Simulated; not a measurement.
# Mn2Sn2Ir2, a composed functional: a self-consistent calculation at fixed positions

Program: an electronic-structure code (development build), plane waves with its own PAW datasets. The cell is strained, with displaced atoms. It was generated, and needn't be a real material.

## Input

Lengths are in Å, energies in eV and positions fractional. Keys for the starting density, mixing and convergence are left out.

```yaml
crystal:
  lattice:
    - [-3.16195, 6.208942, 3.054453]
    - [3.178569, -0.030942, 3.132955]
    - [3.147191, 3.096873, 0.000437]
  atoms:
    - { symbol: Mn, position: [0.022736, 0.014651, 0.051324], spin: 4.5 }
    - { symbol: Mn, position: [0.433918, 0.548307, 0.984615], spin: -4.5 }
    - { symbol: Sn, position: [0.125427, 0.288041, 0.367534], spin: 0.0 }
    - { symbol: Sn, position: [0.599081, 0.761384, 0.411132], spin: 0.0 }
    - { symbol: Ir, position: [0.223861, 0.676172, 0.593485], spin: 1.0 }
    - { symbol: Ir, position: [0.794817, 0.260824, 0.531435], spin: -1.0 }
kpoints:
  mp_grid: { grid: [2, 3, 3], shift: [0, 0, 0] }
magnetization:
  spin_polarized: true
scf:
  occupations: { method: fermi_dirac }
hamiltonian:
  pseudopotentials: { kind: paw }
  xc: { exchange: pbesol, correlation: pbesol, exx: { coeff: 0.211 } }
basis:
  ecutwfc: 420
```

## Result

The hybrid ran on the mesh above. Its free energy and density were then corrected to a 3×5×5 mesh, by adding the change that a PBEsol run showed between the two meshes.

- Free energy: -43346.6387 eV per cell, -7224.4398 eV per atom (its zero depends on the PAW datasets)
- Valence electrons: 92
- k-points at the start of the run: 10
- Spin: collinear
- Total spin moment of the cell: about 0.5 μB

Electrons near each atom are the smooth valence density's integral over a sphere (radii in Å: Mn 1.40, Sn 1.40, Ir 1.40). The spheres may overlap, only waves up to 11 Å⁻¹ are summed, and the values aren't ionic charges. The spin moments are the program's own, from other spheres that don't overlap.

| Atom | Electrons | Spin moment, μB |
|---|---|---|
| Mn 1 | 14.15 | 4.08 |
| Mn 2 | 14.62 | -3.54 |
| Sn 3 | 12.99 | 0.00 |
| Sn 4 | 12.54 | 0.01 |
| Ir 5 | 16.11 | -0.10 |
| Ir 6 | 15.91 | 0.11 |

Long-wave Fourier components of the smooth valence density, as the integral over the cell of the density times exp(-iG·r), in electrons:

| h k l | d, Å | Re | Im |
|---|---|---|---|
| 1 0 0 | 7.177 | 6.51 | -9.52 |
| 0 1 1 | 3.800 | -0.05 | -3.17 |
| 0 1 0 | 3.787 | -7.48 | 1.39 |
| 1 0 1 | 3.756 | -0.40 | -11.7 |
| 1 -1 0 | 3.649 | 7.17 | 29.1 |
| 0 0 1 | 3.601 | -13.3 | -5.47 |
| 1 1 1 | 3.601 | 2.24 | 20.4 |
| 2 0 0 | 3.589 | 0.56 | -10.4 |
| 1 -1 -1 | 3.159 | 23.4 | 6.38 |
| 1 1 0 | 3.113 | 26.1 | -9.68 |
| 2 0 1 | 3.108 | 19.6 | 3.73 |
| 2 -1 0 | 2.896 | 2.86 | -11.3 |
| 1 0 -1 | 2.861 | -3.55 | -3.16 |
| 2 1 1 | 2.842 | -8.25 | -10.8 |

This state isn't known to be the ground state. The atoms' spin moments are those before the correction to the finer mesh.
